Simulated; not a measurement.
# Au5Eu, PBE: a self-consistent calculation at fixed positions

Program: an electronic-structure code (development build), plane waves with its own PAW datasets. The cell is strained, with displaced atoms. It was generated, and needn't be a real material.

## Input

Lengths are in Å, energies in eV and positions fractional. Keys for the starting density, mixing and convergence are left out.

```yaml
crystal:
  lattice:
    - [5.747383, -0.026828, -0.050534]
    - [-2.896926, 4.943446, 0.006986]
    - [-0.041462, -0.01732, 4.706479]
  atoms:
    - { symbol: Au, position: [0.322828, 0.649648, 0.976079] }
    - { symbol: Au, position: [0.64266, 0.329028, 0.013254] }
    - { symbol: Eu, position: [0.995369, 0.999756, 0.996482] }
    - { symbol: Au, position: [0.473272, 0.961804, 0.477379] }
    - { symbol: Au, position: [0.482168, 0.495228, 0.481201] }
    - { symbol: Au, position: [0.992414, 0.492446, 0.486628] }
kpoints:
  mp_grid: { grid: [4, 4, 4], shift: [0.5, 0.5, 0.5] }
magnetization:
  spin_polarized: false
scf:
  occupations: { method: fermi_dirac }
  lower_state_search: "off"
hamiltonian:
  pseudopotentials: { kind: paw }
  xc: pbe
basis:
  ecutwfc: 420
```

## Result

- Free energy: -74508.6563 eV per cell, -12418.1094 eV per atom (its zero depends on the PAW datasets)
- Energy extrapolated to zero smearing: -74508.1597 eV per cell
- Valence electrons: 112
- k-points at the start of the run: 32
- Spin: not polarised

Electrons near each atom are the smooth valence density's integral over a sphere (radii in Å: Au 1.40, Eu 1.40). The spheres may overlap, only waves up to 11 Å⁻¹ are summed, and the values aren't ionic charges.

| Atom | Electrons |
|---|---|
| Au 1 | 17.84 |
| Au 2 | 17.80 |
| Eu 3 | 14.60 |
| Au 4 | 17.84 |
| Au 5 | 17.85 |
| Au 6 | 17.82 |

Long-wave Fourier components of the smooth valence density, as the integral over the cell of the density times exp(-iG·r), in electrons:

| h k l | d, Å | Re | Im |
|---|---|---|---|
| 1 -1 0 | 4.985 | -16.0 | 2.21 |
| 1 0 0 | 4.944 | -19.1 | -5.08 |
| 0 1 0 | 4.930 | -19.8 | 1.39 |
| 0 0 1 | 4.706 | -2.39 | -3.99 |
| 1 -1 -1 | 3.442 | 15.1 | -3.40 |
| 1 0 -1 | 3.442 | 7.35 | -0.43 |
| 0 1 -1 | 3.417 | 12.4 | -3.48 |
| 1 -1 1 | 3.403 | 10.1 | -1.09 |
| 0 1 1 | 3.391 | 8.03 | -2.61 |
| 1 0 1 | 3.377 | 11.5 | 4.13 |
| 2 -1 0 | 2.873 | 20.1 | 2.22 |
| 1 -2 0 | 2.865 | 20.7 | 2.01 |
| 1 1 0 | 2.841 | 20.7 | 0.25 |
| 2 -2 0 | 2.493 | 24.5 | -0.38 |

This state isn't known to be the ground state. Spin polarisation was switched off, and a magnetic state may lie much lower.
